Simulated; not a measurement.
# O8H2Re2, a composed functional: a self-consistent calculation at fixed positions

Program: an electronic-structure code (development build), plane waves with its own PAW datasets. The cell is a known structure type with other elements put in, at an estimated volume. It was generated, and needn't be a real material.

## Input

Lengths are in Å, energies in eV and positions fractional. Keys for the starting density, mixing and convergence are left out.

```yaml
crystal:
  lattice:
    - [4.55481, 2.775821, 0.0]
    - [4.55481, -2.775821, 0.0]
    - [0.156071, 0.0, -4.491635]
  atoms:
    - { symbol: O, position: [0.1249, 0.1249, 0.218] }
    - { symbol: O, position: [0.8751, 0.8751, 0.782] }
    - { symbol: H, position: [0.253, 0.253, 0.495] }
    - { symbol: H, position: [0.747, 0.747, 0.505] }
    - { symbol: O, position: [0.3786, 0.918, 0.7067] }
    - { symbol: O, position: [0.082, 0.6214, 0.2933] }
    - { symbol: O, position: [0.6214, 0.082, 0.2933] }
    - { symbol: O, position: [0.918, 0.3786, 0.7067] }
    - { symbol: O, position: [0.4104, 0.4104, 0.755] }
    - { symbol: O, position: [0.5896, 0.5896, 0.245] }
    - { symbol: Re, position: [0.7737, 0.2263, 0.0] }
    - { symbol: Re, position: [0.2263, 0.7737, 0.0] }
kpoints:
  mp_grid: { grid: [4, 4, 4], shift: [0.0, 0.0, 0.0] }
magnetization:
  spin_polarized: false
scf:
  occupations: { method: fermi_dirac, width: 0.0123 }
  lower_state_search: "off"
hamiltonian:
  pseudopotentials: { kind: paw }
  xc: { exchange: r2scan, correlation: pbesol }
basis:
  ecutwfc: 500
```

## Result

- Free energy: -26362.9394 eV per cell, -2196.9116 eV per atom (its zero depends on the PAW datasets)
- Energy extrapolated to zero smearing: -26362.9364 eV per cell
- Valence electrons: 80
- k-points at the start of the run: 24
- Spin: not polarised

Electrons near each atom are the smooth valence density's integral over a sphere (radii in Å: O 0.95, H 0.66, Re 1.40). The spheres may overlap, only waves up to 11 Å⁻¹ are summed, and the values aren't ionic charges.

| Atom | Electrons |
|---|---|
| O 1 | 5.68 |
| O 2 | 5.68 |
| H 3 | 0.29 |
| H 4 | 0.29 |
| O 5 | 5.61 |
| O 6 | 5.61 |
| O 7 | 5.61 |
| O 8 | 5.61 |
| O 9 | 5.61 |
| O 10 | 5.61 |
| Re 11 | 14.51 |
| Re 12 | 14.51 |

Long-wave Fourier components of the smooth valence density, as the integral over the cell of the density times exp(-iG·r), in electrons:

| h k l | d, Å | Re | Im |
|---|---|---|---|
| 0 1 0 | 4.740 | 3.39 | 0.00 |
| 1 0 0 | 4.740 | 3.39 | 0.00 |
| 1 1 0 | 4.552 | 19.0 | 0.00 |
| 0 0 1 | 4.492 | 17.2 | 0.00 |
| 0 1 1 | 3.290 | 3.68 | 0.00 |
| 1 0 1 | 3.290 | 3.68 | 0.00 |
| 1 1 1 | 3.254 | 19.3 | 0.00 |
| 0 1 -1 | 3.231 | 3.03 | 0.00 |
| 1 0 -1 | 3.231 | 3.03 | 0.00 |
| 1 1 -1 | 3.143 | 19.3 | 0.00 |
| 1 -1 0 | 2.776 | -12.7 | 0.00 |
| 1 2 0 | 2.663 | -4.45 | 0.00 |
| 2 1 0 | 2.663 | -4.45 | 0.00 |
| 0 2 0 | 2.370 | -4.69 | 0.00 |

This state isn't known to be the ground state.
